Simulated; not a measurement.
# GeAuSc, PBE: a self-consistent calculation at fixed positions

Program: an electronic-structure code (development build), plane waves with its own PAW datasets. The cell is a known structure type with other elements put in, then strained and with its atoms displaced. It was generated, and needn't be a real material.

## Input

Lengths are in Å, energies in eV and positions fractional. Keys for the starting density, mixing and convergence are left out.

```yaml
crystal:
  lattice:
    - [0.094545, 3.073616, 2.949121]
    - [3.113162, 0.059502, 2.984165]
    - [3.081165, 3.076662, 0.091499]
  atoms:
    - { symbol: Ge, position: [0.952497, 0.990447, 0.007664] }
    - { symbol: Au, position: [0.668598, 0.807239, 0.682399] }
    - { symbol: Sc, position: [0.455684, 0.470324, 0.566048] }
kpoints:
  mp_grid: { grid: [5, 5, 5], shift: [0.0, 0.0, 0.5] }
magnetization:
  spin_polarized: false
scf:
  occupations: { method: fermi_dirac }
  lower_state_search: "off"
hamiltonian:
  pseudopotentials: { kind: paw }
  xc: pbe
basis:
  ecutwfc: 420
```

## Result

- Free energy: -19580.5146 eV per cell, -6526.8382 eV per atom (its zero depends on the PAW datasets)
- Energy extrapolated to zero smearing: -19580.5112 eV per cell
- Valence electrons: 44
- k-points at the start of the run: 63
- Spin: not polarised

Electrons near each atom are the smooth valence density's integral over a sphere (radii in Å: Ge 1.40, Au 1.40, Sc 1.40). The spheres may overlap, only waves up to 11 Å⁻¹ are summed, and the values aren't ionic charges.

| Atom | Electrons |
|---|---|
| Ge 1 | 13.36 |
| Au 2 | 18.40 |
| Sc 3 | 9.98 |

Long-wave Fourier components of the smooth valence density, as the integral over the cell of the density times exp(-iG·r), in electrons:

| h k l | d, Å | Re | Im |
|---|---|---|---|
| 1 1 1 | 3.563 | 10.2 | -8.28 |
| 0 1 0 | 3.471 | 8.12 | 11.6 |
| 0 0 1 | 3.419 | -1.45 | 14.2 |
| 1 0 0 | 3.417 | -3.18 | 12.4 |
| 0 1 1 | 3.047 | 4.23 | -2.12 |
| 1 0 1 | 3.045 | 8.84 | -7.98 |
| 1 1 0 | 2.919 | 3.19 | 4.41 |
| 1 1 2 | 2.176 | 16.1 | 7.12 |
| 1 2 1 | 2.154 | 19.1 | 5.49 |
| 1 -1 0 | 2.133 | 16.8 | 8.15 |
| 2 1 1 | 2.126 | 14.0 | 12.6 |
| 0 1 -1 | 2.088 | 16.3 | -2.03 |
| 1 0 -1 | 2.065 | 17.7 | 5.94 |
| 1 2 2 | 1.866 | -0.79 | 7.69 |

This state isn't known to be the ground state.
